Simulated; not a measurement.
# Nd2Pd2P2, r2SCAN +U: a self-consistent calculation at fixed positions

Program: an electronic-structure code (development build), plane waves with its own PAW datasets. The cell is strained, with displaced atoms. It was generated, and needn't be a real material.

## Input

Lengths are in Å, energies in eV and positions fractional. Keys for the starting density, mixing and convergence are left out.

```yaml
crystal:
  lattice:
    - [2.169276, 3.827098, 0.099886]
    - [-2.121168, 3.799323, 0.11224]
    - [-0.02248, 0.222842, 7.693637]
  atoms:
    - { symbol: Nd, position: [0.01, 0.999059, 0.482968], spin: 3.0 }
    - { symbol: Nd, position: [0.983811, 0.005964, 0.011145], spin: -3.0 }
    - { symbol: Pd, position: [0.65895, 0.700338, 0.761267], spin: 1.0 }
    - { symbol: Pd, position: [0.356803, 0.349941, 0.244975], spin: -1.0 }
    - { symbol: P, position: [0.342573, 0.336256, 0.746093] }
    - { symbol: P, position: [0.683856, 0.64676, 0.247787] }
kpoints:
  mp_grid: { grid: [5, 5, 3], shift: [0.5, 0.5, 0.0] }
magnetization:
  spin_polarized: true
scf:
  occupations: { method: fermi_dirac, width: 0.0228 }
hamiltonian:
  pseudopotentials: { kind: paw }
  xc: r2scan
  hubbard:
    projectors: all-electron-ortho-atomic
    sites: [{ species: Nd, l: f, u: 3.4, j: 0.81 }]
basis:
  ecutwfc: 500
```

## Result

- Free energy: -30189.8978 eV per cell, -5031.6496 eV per atom (its zero depends on the PAW datasets)
- Energy extrapolated to zero smearing: -30189.8969 eV per cell
- Valence electrons: 74
- k-points at the start of the run: 38
- Spin: collinear
- Total spin moment of the cell: about 0.0 μB

Electrons near each atom are the smooth valence density's integral over a sphere (radii in Å: Nd 1.40, Pd 1.40, P 1.39). The spheres may overlap, only waves up to 11 Å⁻¹ are summed, and the values aren't ionic charges. The spin moments are the program's own, from other spheres that don't overlap.

| Atom | Electrons | Spin moment, μB |
|---|---|---|
| Nd 1 | 11.40 | 3.02 |
| Nd 2 | 11.43 | -3.02 |
| Pd 3 | 17.45 | 0.00 |
| Pd 4 | 17.53 | 0.00 |
| P 5 | 4.61 | 0.00 |
| P 6 | 4.73 | 0.00 |

Long-wave Fourier components of the smooth valence density, as the integral over the cell of the density times exp(-iG·r), in electrons:

| h k l | d, Å | Re | Im |
|---|---|---|---|
| 0 0 1 | 7.684 | 1.72 | -2.13 |
| 0 0 2 | 3.842 | -16.2 | 1.48 |
| 1 1 0 | 3.808 | 1.81 | 2.75 |
| 1 0 0 | 3.759 | -1.95 | 1.36 |
| 0 1 0 | 3.717 | 1.24 | 1.55 |
| 1 1 1 | 3.492 | 17.6 | -5.46 |
| 1 0 1 | 3.407 | -17.4 | 1.14 |
| 0 1 1 | 3.391 | -19.1 | 2.78 |
| 1 0 -1 | 3.347 | 15.9 | 2.33 |
| 1 1 -1 | 3.338 | -18.6 | 6.31 |
| 0 1 -1 | 3.304 | 18.0 | -2.18 |
| 1 1 2 | 2.785 | 24.8 | -2.46 |
| 1 0 2 | 2.718 | 23.2 | -0.38 |
| 0 1 2 | 2.717 | 20.2 | -1.16 |

This state isn't known to be the ground state. An open f shell has many self-consistent states, and a run often ends in a higher one.
